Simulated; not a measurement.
# AuDy2Si4Al6, PBE: a self-consistent calculation at fixed positions

Program: an electronic-structure code (development build), plane waves with its own PAW datasets. The cell is strained, with displaced atoms. It was generated, and needn't be a real material.

## Input

Lengths are in Å, energies in eV and positions fractional. Keys for the starting density, mixing and convergence are left out.

```yaml
crystal:
  lattice:
    - [4.078571, -0.031468, -0.026766]
    - [-2.066538, 3.647615, 0.015465]
    - [-2.15545, 1.23598, 16.172927]
  atoms:
    - { symbol: Au, position: [0.932654, 0.963925, 0.01007] }
    - { symbol: Dy, position: [0.431662, 0.490242, 0.295395] }
    - { symbol: Dy, position: [0.519427, 0.403966, 0.694858] }
    - { symbol: Si, position: [0.114421, 0.876898, 0.388964] }
    - { symbol: Si, position: [0.878889, 0.166322, 0.597809] }
    - { symbol: Si, position: [0.693618, 0.193687, 0.226116] }
    - { symbol: Si, position: [0.249992, 0.713246, 0.800046] }
    - { symbol: Al, position: [0.724893, 0.319776, 0.050377] }
    - { symbol: Al, position: [0.417136, 0.683937, 0.951974] }
    - { symbol: Al, position: [0.977918, 0.864882, 0.149577] }
    - { symbol: Al, position: [0.003292, 0.15408, 0.844922] }
    - { symbol: Al, position: [0.84091, 0.233271, 0.433996] }
    - { symbol: Al, position: [0.195777, 0.740562, 0.549126] }
kpoints:
  mp_grid: { grid: [5, 5, 2], shift: [0.5, 0.0, 0.0] }
magnetization:
  spin_polarized: false
scf:
  occupations: { method: fermi_dirac }
  lower_state_search: "off"
hamiltonian:
  pseudopotentials: { kind: paw }
  xc: pbe
basis:
  ecutwfc: 420
```

## Result

- Free energy: -40120.1578 eV per cell, -3086.1660 eV per atom (its zero depends on the PAW datasets)
- Energy extrapolated to zero smearing: -40119.4021 eV per cell
- Valence electrons: 93
- k-points at the start of the run: 26
- Spin: not polarised

Electrons near each atom are the smooth valence density's integral over a sphere (radii in Å: Au 1.40, Dy 1.40, Si 1.40, Al 1.40). The spheres may overlap, only waves up to 11 Å⁻¹ are summed, and the values aren't ionic charges.

| Atom | Electrons |
|---|---|
| Au 1 | 18.64 |
| Dy 2 | 18.26 |
| Dy 3 | 18.02 |
| Si 4 | 3.59 |
| Si 5 | 3.62 |
| Si 6 | 3.54 |
| Si 7 | 3.63 |
| Al 8 | 2.59 |
| Al 9 | 3.15 |
| Al 10 | 2.38 |
| Al 11 | 2.34 |
| Al 12 | 2.23 |
| Al 13 | 2.29 |

Long-wave Fourier components of the smooth valence density, as its integral over the cell times exp(-iG·r), in electrons:

| h k l | d, Å | Re | Im |
|---|---|---|---|
| 0 0 1 | 16.158 | 5.49 | -2.22 |
| 0 0 2 | 8.079 | -10.7 | -2.63 |
| 0 0 3 | 5.386 | 39.0 | 0.15 |
| 0 0 4 | 4.039 | 21.0 | -4.04 |
| 0 1 0 | 3.621 | -10.3 | -6.28 |
| 0 1 1 | 3.592 | 24.6 | 7.00 |
| 1 -1 -1 | 3.573 | -3.59 | 8.39 |
| 1 -1 0 | 3.535 | 32.0 | -0.48 |
| 1 0 0 | 3.521 | -11.2 | 1.71 |
| 1 0 -1 | 3.502 | 21.7 | 8.11 |
| 0 1 -1 | 3.478 | 13.5 | 6.04 |
| 1 -1 -2 | 3.444 | 2.17 | 6.84 |
| 0 1 2 | 3.402 | 25.7 | 7.94 |
| 1 0 1 | 3.382 | 13.3 | 5.24 |

This state isn't known to be the ground state.
